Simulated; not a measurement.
# Sc3ReC4, PBE: a self-consistent calculation at fixed positions

Program: an electronic-structure code (development build), plane waves with its own PAW datasets. The cell is a known structure type with other elements put in, at an estimated volume. It was generated, and needn't be a real material.

## Input

Lengths are in Å, energies in eV and positions fractional. Keys for the starting density, mixing and convergence are left out.

```yaml
crystal:
  lattice:
    - [0.0, 4.504689, 0.0]
    - [3.322424, 0.0, 0.0]
    - [1.661212, 2.252345, -6.213866]
  atoms:
    - { symbol: Sc, position: [0.5, 0.0, 0.0] }
    - { symbol: Sc, position: [0.19002, 0.19002, 0.61996] }
    - { symbol: Sc, position: [0.80998, 0.80998, 0.38004] }
    - { symbol: Re, position: [0.0, 0.5, 0.0] }
    - { symbol: C, position: [0.5298, 0.3708, 0.2584] }
    - { symbol: C, position: [0.2118, 0.3708, 0.2584] }
    - { symbol: C, position: [0.4702, 0.6292, 0.7416] }
    - { symbol: C, position: [0.7882, 0.6292, 0.7416] }
kpoints:
  mp_grid: { grid: [4, 6, 3], shift: [0.5, 0.5, 0.0] }
magnetization:
  spin_polarized: false
scf:
  occupations: { method: gaussian, width: 0.1578 }
  lower_state_search: "off"
hamiltonian:
  pseudopotentials: { kind: paw }
  xc: pbe
basis:
  ecutwfc: 420
```

## Result

- Free energy: -18282.6885 eV per cell, -2285.3361 eV per atom (its zero depends on the PAW datasets)
- Energy extrapolated to zero smearing: -18282.6772 eV per cell
- Valence electrons: 64
- k-points at the start of the run: 36
- Spin: not polarised

Electrons near each atom are the smooth valence density's integral over a sphere (radii in Å: Sc 1.40, Re 1.40, C 1.06). The spheres may overlap, only waves up to 11 Å⁻¹ are summed, and the values aren't ionic charges.

| Atom | Electrons |
|---|---|
| Sc 1 | 10.06 |
| Sc 2 | 9.90 |
| Sc 3 | 9.90 |
| Re 4 | 13.92 |
| C 5 | 4.15 |
| C 6 | 4.15 |
| C 7 | 4.15 |
| C 8 | 4.15 |

Long-wave Fourier components of the smooth valence density, as its integral over the cell times exp(-iG·r), in electrons:

| h k l | d, Å | Re | Im |
|---|---|---|---|
| 0 0 1 | 6.214 | 7.85 | 0.00 |
| 1 0 0 | 4.235 | 4.32 | 0.00 |
| 1 0 1 | 4.235 | 4.32 | 0.00 |
| 0 1 0 | 3.210 | -4.04 | 0.00 |
| 0 1 1 | 3.210 | -4.04 | 0.00 |
| 0 0 2 | 3.107 | 6.30 | 0.00 |
| 1 0 2 | 3.049 | -5.87 | 0.00 |
| 1 0 -1 | 3.049 | -5.86 | 0.00 |
| 1 1 1 | 2.674 | 3.10 | 0.00 |
| 1 -1 0 | 2.674 | 3.10 | 0.00 |
| 0 1 2 | 2.592 | -5.18 | 0.00 |
| 0 1 -1 | 2.592 | -5.18 | 0.00 |
| 1 1 0 | 2.456 | -19.5 | 0.00 |
| 1 1 2 | 2.456 | -19.5 | 0.00 |

This state isn't known to be the ground state.
